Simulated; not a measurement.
# Pd3AuPb2La4, r2SCAN: a self-consistent calculation at fixed positions

Program: an electronic-structure code (development build), plane waves with its own PAW datasets. The cell is a crystal's, with a point defect. It was generated, and needn't be a real material.

## Input

Lengths are in Å, energies in eV and positions fractional. Keys for the starting density, mixing and convergence are left out.

```yaml
crystal:
  lattice:
    - [8.071791, 0.206418, 0.125557]
    - [0.206418, 8.071515, 0.078541]
    - [0.062118, 0.038857, 3.998041]
  atoms:
    - { symbol: Pd, position: [0.398727, 0.865519, 0.887601] }
    - { symbol: Au, position: [0.115128, 0.354359, 0.905597] }
    - { symbol: Pd, position: [0.629277, 0.130027, 0.059071] }
    - { symbol: Pd, position: [0.874614, 0.60918, 0.986369] }
    - { symbol: Pb, position: [0.983565, 0.052157, 0.045607] }
    - { symbol: Pb, position: [0.471093, 0.488018, 0.981872] }
    - { symbol: La, position: [0.14, 0.706623, 0.503315] }
    - { symbol: La, position: [0.310275, 0.162274, 0.497311] }
    - { symbol: La, position: [0.85184, 0.308193, 0.422896] }
    - { symbol: La, position: [0.681782, 0.842853, 0.52661] }
kpoints:
  mp_grid: { grid: [3, 3, 5], shift: [0.5, 0.0, 0.0] }
magnetization:
  spin_polarized: false
scf:
  occupations: { method: fermi_dirac }
  lower_state_search: "off"
hamiltonian:
  pseudopotentials: { kind: paw }
  xc: r2scan
basis:
  ecutwfc: 500
```

## Result

- Free energy: -83027.4923 eV per cell, -8302.7492 eV per atom (its zero depends on the PAW datasets)
- Energy extrapolated to zero smearing: -83027.3872 eV per cell
- Valence electrons: 145
- k-points at the start of the run: 23
- Spin: not polarised

Electrons near each atom are the smooth valence density's integral over a sphere (radii in Å: Pd 1.40, Au 1.40, Pb 1.40, La 1.40). The spheres may overlap, only waves up to 11 Å⁻¹ are summed, and the values aren't ionic charges.

| Atom | Electrons |
|---|---|
| Pd 1 | 17.38 |
| Au 2 | 18.13 |
| Pd 3 | 17.37 |
| Pd 4 | 17.36 |
| Pb 5 | 12.32 |
| Pb 6 | 12.02 |
| La 7 | 8.17 |
| La 8 | 8.29 |
| La 9 | 8.38 |
| La 10 | 8.26 |

Long-wave Fourier components of the smooth valence density, as its integral over the cell times exp(-iG·r), in electrons:

| h k l | d, Å | Re | Im |
|---|---|---|---|
| 0 1 0 | 8.063 | 2.46 | -7.95 |
| 1 0 0 | 8.061 | 4.29 | 1.64 |
| 1 1 0 | 5.851 | -17.1 | -4.75 |
| 1 -1 0 | 5.561 | -15.8 | 9.15 |
| 0 2 0 | 4.031 | -0.77 | -3.34 |
| 2 0 0 | 4.030 | 12.7 | 4.13 |
| 0 0 1 | 3.996 | 45.6 | 9.88 |
| 1 2 0 | 3.681 | 18.5 | -3.35 |
| 2 1 0 | 3.680 | -23.5 | -5.44 |
| 1 0 1 | 3.624 | 13.5 | 2.35 |
| 0 1 1 | 3.607 | -13.8 | -11.1 |
| 0 1 -1 | 3.555 | 3.61 | -0.60 |
| 1 0 -1 | 3.538 | -15.4 | 7.05 |
| 1 -2 0 | 3.535 | -26.4 | 11.6 |

This state isn't known to be the ground state.
